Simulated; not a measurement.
# Ti2S2, PBE +U: a self-consistent calculation at fixed positions

Program: an electronic-structure code (development build), plane waves with its own PAW datasets. The cell is a known structure type with other elements put in, at an estimated volume. It was generated, and needn't be a real material.

## Input

Lengths are in Å, energies in eV and positions fractional. Keys for the starting density, mixing and convergence are left out.

```yaml
crystal:
  lattice:
    - [5.31508434, 2.65754217, 2.65754217]
    - [2.65754217, 5.31508434, 2.65754217]
    - [2.65754217, 2.65754217, 5.31508434]
  symmetry: { detect: false, time_reversal: true }
  atoms:
    - { symbol: Ti, position: [0.0, 0.0, 0.0], spin: 2.0 }
    - { symbol: Ti, position: [0.5, 0.5, 0.5], spin: -2.0 }
    - { symbol: S, position: [0.25, 0.25, 0.25] }
    - { symbol: S, position: [0.75, 0.75, 0.75] }
kpoints:
  mp_grid: { grid: [6, 6, 6], shift: [0.5, 0.5, 0.5] }
magnetization:
  spin_polarized: true
scf:
  occupations: { method: fermi_dirac }
  lower_state_search: "off"
hamiltonian:
  pseudopotentials: { kind: paw }
  xc: pbe
  hubbard:
    projectors: all-electron-ortho-atomic
    sites: [{ l: d, u_eff: 6.79, site: 0 }, { l: d, u_eff: 6.79, site: 1 }]
basis:
  ecutwfc: 420
```

## Result

- Free energy: -6801.9690 eV per cell, -1700.4922 eV per atom (its zero depends on the PAW datasets)
- Energy extrapolated to zero smearing: -6801.9690 eV per cell
- Valence electrons: 36
- k-points at the start of the run: 108
- Spin: collinear
- Total spin moment of the cell: about 0.0 μB

Electrons near each atom are the smooth valence density's integral over a sphere (radii in Å: Ti 1.40, S 1.32). The spheres may overlap, only waves up to 11 Å⁻¹ are summed, and the values aren't ionic charges. The spin moments are the program's own, from other spheres that don't overlap.

| Atom | Electrons | Spin moment, μB |
|---|---|---|
| Ti 1 | 10.61 | 1.63 |
| Ti 2 | 10.61 | -1.63 |
| S 3 | 5.55 | 0.00 |
| S 4 | 5.55 | 0.00 |

Long-wave Fourier components of the smooth valence density, as the integral over the cell of the density times exp(-iG·r), in electrons:

| h k l | d, Å | Re | Im |
|---|---|---|---|
| 0 1 1 | 3.069 | 9.16 | 0.00 |
| 1 0 1 | 3.069 | 9.16 | 0.00 |
| 1 1 0 | 3.069 | 9.28 | 0.00 |
| 2 2 2 | 3.069 | 9.16 | 0.00 |
| 1 1 2 | 2.658 | 17.4 | 0.00 |
| 1 2 1 | 2.658 | 17.5 | 0.00 |
| 2 1 1 | 2.658 | 17.5 | 0.00 |
| 0 1 -1 | 1.879 | 10.4 | 0.00 |
| 1 0 -1 | 1.879 | 10.4 | 0.00 |
| 1 -1 0 | 1.879 | 10.0 | 0.00 |
| 2 3 3 | 1.879 | 10.0 | 0.00 |
| 3 2 3 | 1.879 | 10.0 | 0.00 |
| 3 3 2 | 1.879 | 10.4 | 0.00 |
| 0 0 2 | 1.603 | 6.88 | 0.00 |

This state isn't known to be the ground state.
